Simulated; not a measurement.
# Gd4Mo4C6, PBE: a self-consistent calculation at fixed positions

Program: an electronic-structure code (development build), plane waves with its own PAW datasets. The cell is strained, with displaced atoms. It was generated, and needn't be a real material.

## Input

Lengths are in Å, energies in eV and positions fractional. Keys for the starting density, mixing and convergence are left out.

```yaml
crystal:
  lattice:
    - [0.008593, 6.804094, -0.097115]
    - [6.08989, -1.693428, 0.060911]
    - [2.286159, 0.079451, -5.174125]
  atoms:
    - { symbol: Gd, position: [0.181697, 0.782966, 0.805014] }
    - { symbol: Gd, position: [0.70858, 0.795331, 0.809223] }
    - { symbol: Gd, position: [0.307964, 0.214773, 0.190578] }
    - { symbol: Gd, position: [0.794792, 0.197065, 0.195489] }
    - { symbol: Mo, position: [0.083779, 0.319119, 0.680171] }
    - { symbol: Mo, position: [0.580235, 0.343453, 0.673721] }
    - { symbol: Mo, position: [0.411251, 0.697795, 0.304713] }
    - { symbol: Mo, position: [0.951588, 0.686126, 0.297405] }
    - { symbol: C, position: [0.152195, 0.511213, 0.253686] }
    - { symbol: C, position: [0.632493, 0.489556, 0.25989] }
    - { symbol: C, position: [0.376515, 0.504156, 0.719168] }
    - { symbol: C, position: [0.883729, 0.511656, 0.720196] }
    - { symbol: C, position: [0.007333, 0.002329, 0.994495] }
    - { symbol: C, position: [0.504763, 0.997455, 0.984312] }
kpoints:
  mp_grid: { grid: [3, 3, 4], shift: [0.5, 0.5, 0.5] }
magnetization:
  spin_polarized: false
scf:
  occupations: { method: fermi_dirac }
  lower_state_search: "off"
hamiltonian:
  pseudopotentials: { kind: paw }
  xc: pbe
basis:
  ecutwfc: 420
```

## Result

- Free energy: -58633.5540 eV per cell, -4188.1110 eV per atom (its zero depends on the PAW datasets)
- Energy extrapolated to zero smearing: -58632.0318 eV per cell
- Valence electrons: 152
- k-points at the start of the run: 18
- Spin: not polarised

Electrons near each atom are the smooth valence density's integral over a sphere (radii in Å: Gd 1.40, Mo 1.40, C 1.06). The spheres may overlap, only waves up to 11 Å⁻¹ are summed, and the values aren't ionic charges.

| Atom | Electrons |
|---|---|
| Gd 1 | 16.01 |
| Gd 2 | 15.97 |
| Gd 3 | 15.95 |
| Gd 4 | 15.92 |
| Mo 5 | 13.00 |
| Mo 6 | 13.00 |
| Mo 7 | 13.11 |
| Mo 8 | 13.02 |
| C 9 | 4.03 |
| C 10 | 3.73 |
| C 11 | 3.94 |
| C 12 | 3.85 |
| C 13 | 3.88 |
| C 14 | 3.81 |

Long-wave Fourier components of the smooth valence density, as its integral over the cell times exp(-iG·r), in electrons:

| h k l | d, Å | Re | Im |
|---|---|---|---|
| 1 0 0 | 6.490 | 2.19 | -2.22 |
| 0 1 0 | 5.587 | -11.0 | 2.14 |
| 0 0 1 | 5.186 | 8.92 | -0.84 |
| 1 -1 0 | 5.047 | -0.74 | -1.04 |
| 0 1 1 | 4.897 | 5.13 | -0.37 |
| 1 0 1 | 4.369 | -1.56 | 3.24 |
| 1 -1 -1 | 4.172 | 0.32 | -5.10 |
| 1 0 -1 | 3.795 | 2.68 | -0.95 |
| 1 1 0 | 3.719 | 2.07 | 6.11 |
| 1 1 1 | 3.691 | -0.14 | 0.00 |
| 2 -1 0 | 3.262 | -13.7 | -0.49 |
| 2 0 0 | 3.245 | -11.4 | -2.92 |
| 1 -1 1 | 3.237 | 1.65 | 4.03 |
| 0 1 -1 | 3.215 | 28.8 | 3.38 |

This state isn't known to be the ground state.
